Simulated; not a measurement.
# O6Cr2, a composed functional +U: a self-consistent calculation at fixed positions

Program: an electronic-structure code (development build), plane waves with its own PAW datasets. The cell is strained, with displaced atoms. It was generated, and needn't be a real material.

## Input

Lengths are in Å, energies in eV and positions fractional. Keys for the starting density, mixing and convergence are left out.

```yaml
crystal:
  lattice:
    - [2.40187474, 4.31129861, 0.00190982]
    - [2.41956674, -4.32120009, -0.01125999]
    - [0.01121278, -0.00883887, -5.77105791]
  atoms:
    - { symbol: O, position: [0.13470439, 0.46417908, 0.760373] }
    - { symbol: O, position: [0.47380978, 0.15046597, 0.25151825] }
    - { symbol: Cr, position: [0.90078894, 0.09437794, 0.76034492], spin: 3.0 }
    - { symbol: Cr, position: [0.10161993, 0.8895797, 0.25618435], spin: 3.0 }
    - { symbol: O, position: [0.88793912, 0.88893688, 0.00109744] }
    - { symbol: O, position: [0.86701763, 0.86268606, 0.49794104] }
    - { symbol: O, position: [0.64549105, 0.19899599, 0.74020108] }
    - { symbol: O, position: [0.21652324, 0.65343052, 0.24968389] }
kpoints:
  mp_grid: { grid: [4, 4, 3], shift: [0.5, 0.0, 0.5] }
magnetization:
  spin_polarized: true
scf:
  occupations: { method: fermi_dirac, width: 0.016 }
hamiltonian:
  pseudopotentials: { kind: paw }
  xc: { exchange: r2scan, correlation: pbesol }
  hubbard:
    projectors: all-electron-ortho-atomic
    sites: [{ species: Cr, l: d, u_eff: 4.34 }]
basis:
  ecutwfc: 500
```

## Result

- Free energy: -10176.0212 eV per cell, -1272.0027 eV per atom (its zero depends on the PAW datasets)
- Energy extrapolated to zero smearing: -10176.0212 eV per cell
- Valence electrons: 64
- k-points at the start of the run: 24
- Spin: collinear
- Total spin moment of the cell: about 0.0 μB

Electrons near each atom are the smooth valence density's integral over a sphere (radii in Å: O 0.95, Cr 1.40). The spheres may overlap, only waves up to 11 Å⁻¹ are summed, and the values aren't ionic charges. The spin moments are the program's own, from other spheres that don't overlap.

| Atom | Electrons | Spin moment, μB |
|---|---|---|
| O 1 | 5.70 | -0.30 |
| O 2 | 5.66 | -0.33 |
| Cr 3 | 16.37 | 0.65 |
| Cr 4 | 16.38 | 0.55 |
| O 5 | 5.80 | -0.07 |
| O 6 | 5.72 | -0.10 |
| O 7 | 5.65 | -0.36 |
| O 8 | 5.74 | -0.22 |

Long-wave Fourier components of the smooth valence density, as its integral over the cell times exp(-iG·r), in electrons:

| h k l | d, Å | Re | Im |
|---|---|---|---|
| 0 0 1 | 5.771 | 0.28 | -0.15 |
| 1 -1 0 | 4.316 | 2.32 | -0.27 |
| 0 1 0 | 4.217 | 21.3 | 2.19 |
| 1 0 0 | 4.202 | 21.1 | 1.45 |
| 1 -1 -1 | 3.462 | 24.1 | 0.84 |
| 1 -1 1 | 3.451 | -23.6 | 2.30 |
| 0 1 1 | 3.413 | 17.8 | -3.65 |
| 1 0 1 | 3.400 | -16.0 | 3.64 |
| 0 1 -1 | 3.397 | -17.0 | 1.81 |
| 1 0 -1 | 3.394 | 18.1 | -4.33 |
| 0 0 2 | 2.885 | -26.1 | 2.02 |
| 1 -2 0 | 2.475 | 5.86 | -13.5 |
| 2 -1 0 | 2.466 | 6.43 | 14.4 |
| 1 1 0 | 2.411 | 14.7 | 18.6 |

This state isn't known to be the ground state.
